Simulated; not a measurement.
# Se3Al9, PBE: a self-consistent calculation at fixed positions

Program: an electronic-structure code (development build), plane waves with its own PAW datasets. The cell is a known structure type with other elements put in, at an estimated volume. It was generated, and needn't be a real material.

## Input

Lengths are in Å, energies in eV and positions fractional. Keys for the starting density, mixing and convergence are left out.

```yaml
crystal:
  lattice:
    - [6.142515, 0.0, 0.0]
    - [-3.071258, 5.319577, 0.0]
    - [0.0, -3.546381, 7.007326]
  atoms:
    - { symbol: Se, position: [0.0, 0.0, 0.0] }
    - { symbol: Al, position: [0.5, 0.0, 0.0] }
    - { symbol: Al, position: [0.0, 0.5, 0.0] }
    - { symbol: Al, position: [0.5, 0.5, 0.0] }
    - { symbol: Se, position: [0.21754, 0.43508, 0.65262] }
    - { symbol: Se, position: [0.78246, 0.56492, 0.34738] }
    - { symbol: Al, position: [0.2964, 0.5928, 0.3309] }
    - { symbol: Al, position: [0.7381, 0.0345, 0.3309] }
    - { symbol: Al, position: [0.2964, 0.0345, 0.3309] }
    - { symbol: Al, position: [0.2619, 0.9655, 0.6691] }
    - { symbol: Al, position: [0.7036, 0.4072, 0.6691] }
    - { symbol: Al, position: [0.7036, 0.9655, 0.6691] }
kpoints:
  mp_grid: { grid: [4, 4, 3], shift: [0.0, 0.5, 0.5] }
magnetization:
  spin_polarized: false
scf:
  occupations: { method: fermi_dirac }
  lower_state_search: "off"
hamiltonian:
  pseudopotentials: { kind: paw }
  xc: pbe
basis:
  ecutwfc: 420
```

## Result

- Free energy: -21242.8590 eV per cell, -1770.2383 eV per atom (its zero depends on the PAW datasets)
- Energy extrapolated to zero smearing: -21242.7748 eV per cell
- Valence electrons: 75
- k-points at the start of the run: 16
- Spin: not polarised

Electrons near each atom are the smooth valence density's integral over a sphere (radii in Å: Se 1.40, Al 1.40). The spheres may overlap, only waves up to 11 Å⁻¹ are summed, and the values aren't ionic charges.

| Atom | Electrons |
|---|---|
| Se 1 | 14.89 |
| Al 2 | 1.92 |
| Al 3 | 1.91 |
| Al 4 | 1.91 |
| Se 5 | 14.90 |
| Se 6 | 14.90 |
| Al 7 | 1.97 |
| Al 8 | 1.97 |
| Al 9 | 1.97 |
| Al 10 | 1.97 |
| Al 11 | 1.97 |
| Al 12 | 1.97 |

Long-wave Fourier components of the smooth valence density, as its integral over the cell times exp(-iG·r), in electrons:

| h k l | d, Å | Re | Im |
|---|---|---|---|
| 0 0 1 | 7.007 | -2.02 | 0.00 |
| 0 1 -1 | 5.157 | 15.3 | 0.00 |
| 1 0 0 | 5.157 | 15.3 | 0.00 |
| 1 -1 0 | 5.157 | 15.3 | 0.00 |
| 1 0 -1 | 4.746 | -9.27 | 0.00 |
| 1 -1 1 | 4.746 | -9.27 | 0.00 |
| 0 1 0 | 4.746 | -9.27 | 0.00 |
| 0 1 -2 | 3.739 | 27.2 | 0.00 |
| 1 0 1 | 3.739 | 27.1 | 0.00 |
| 1 -1 -1 | 3.739 | 27.1 | 0.00 |
| 0 0 2 | 3.504 | 3.68 | 0.00 |
| 1 -1 2 | 3.299 | 30.0 | 0.00 |
| 1 0 -2 | 3.299 | 30.0 | 0.00 |
| 0 1 1 | 3.299 | 30.0 | 0.00 |

This state isn't known to be the ground state.
